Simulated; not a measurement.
# P3Cu2Y2, a composed functional +U: a self-consistent calculation at fixed positions

Program: an electronic-structure code (development build), plane waves with its own PAW datasets. The cell is a crystal's, with a point defect. It was generated, and needn't be a real material.

## Input

Lengths are in Å, energies in eV and positions fractional. Keys for the starting density, mixing and convergence are left out.

```yaml
crystal:
  lattice:
    - [2.722674, 2.715045, 0.046902]
    - [2.638956, -2.632221, 0.004252]
    - [-0.093738, -0.077322, -9.888877]
  atoms:
    - { symbol: P, position: [0.261139, 0.254372, 0.005752] }
    - { symbol: P, position: [0.753284, 0.80133, 0.020782] }
    - { symbol: Cu, position: [0.19573, 0.261563, 0.49723] }
    - { symbol: Cu, position: [0.750861, 0.778972, 0.505638] }
    - { symbol: "Y", position: [0.206901, 0.715921, 0.77337] }
    - { symbol: "Y", position: [0.744466, 0.250694, 0.235278] }
    - { symbol: P, position: [0.753053, 0.286854, 0.645897] }
kpoints:
  mp_grid: { grid: [5, 5, 2], shift: [0.5, 0.5, 0.0] }
magnetization:
  spin_polarized: false
scf:
  occupations: { method: fermi_dirac }
  lower_state_search: "off"
hamiltonian:
  pseudopotentials: { kind: paw }
  xc: { exchange: { pbe: 0.36, slater: 0.64 }, correlation: pbe }
  hubbard:
    projectors: all-electron-ortho-atomic
    sites: [{ species: Cu, l: d, u_eff: 1.99 }]
total_charge: 1
basis:
  ecutwfc: 420
```

## Result

- Free energy: -22823.6964 eV per cell, -3260.5281 eV per atom (its zero depends on the PAW datasets)
- Energy extrapolated to zero smearing: -22823.6503 eV per cell
- Valence electrons: 74
- k-points at the start of the run: 26
- Spin: not polarised

Electrons near each atom are the smooth valence density's integral over a sphere (radii in Å: P 1.39, Cu 1.40, Y 1.40). The spheres may overlap, only waves up to 11 Å⁻¹ are summed, and the values aren't ionic charges.

| Atom | Electrons |
|---|---|
| P 1 | 4.30 |
| P 2 | 4.31 |
| Cu 3 | 18.50 |
| Cu 4 | 18.59 |
| Y 5 | 8.78 |
| Y 6 | 8.72 |
| P 7 | 4.63 |

Eigenvalues of the Hubbard occupation matrices (for one spin):

- Cu 3 3d: 0.96 0.97 0.98 0.98 0.98
- Cu 4 3d: 0.95 0.97 0.98 0.98 0.99

Long-wave Fourier components of the smooth valence density, as its integral over the cell times exp(-iG·r), in electrons:

| h k l | d, Å | Re | Im |
|---|---|---|---|
| 0 0 1 | 9.887 | -28.3 | 3.17 |
| 0 0 2 | 4.943 | 24.5 | -4.25 |
| 1 0 0 | 3.844 | 6.98 | 3.79 |
| 0 1 0 | 3.727 | 0.43 | -2.94 |
| 1 0 -1 | 3.613 | -15.0 | -4.49 |
| 1 0 1 | 3.554 | 4.26 | -0.76 |
| 0 1 -1 | 3.490 | 9.78 | 3.42 |
| 0 1 1 | 3.485 | -11.5 | -0.02 |
| 0 0 3 | 3.296 | -28.4 | 0.75 |
| 1 0 -2 | 3.071 | -2.50 | -0.62 |
| 1 0 2 | 2.999 | 9.70 | 0.57 |
| 0 1 -2 | 2.979 | 5.49 | 0.61 |
| 0 1 2 | 2.973 | 0.99 | 0.03 |
| 1 1 0 | 2.679 | -19.4 | 1.42 |

This state isn't known to be the ground state.
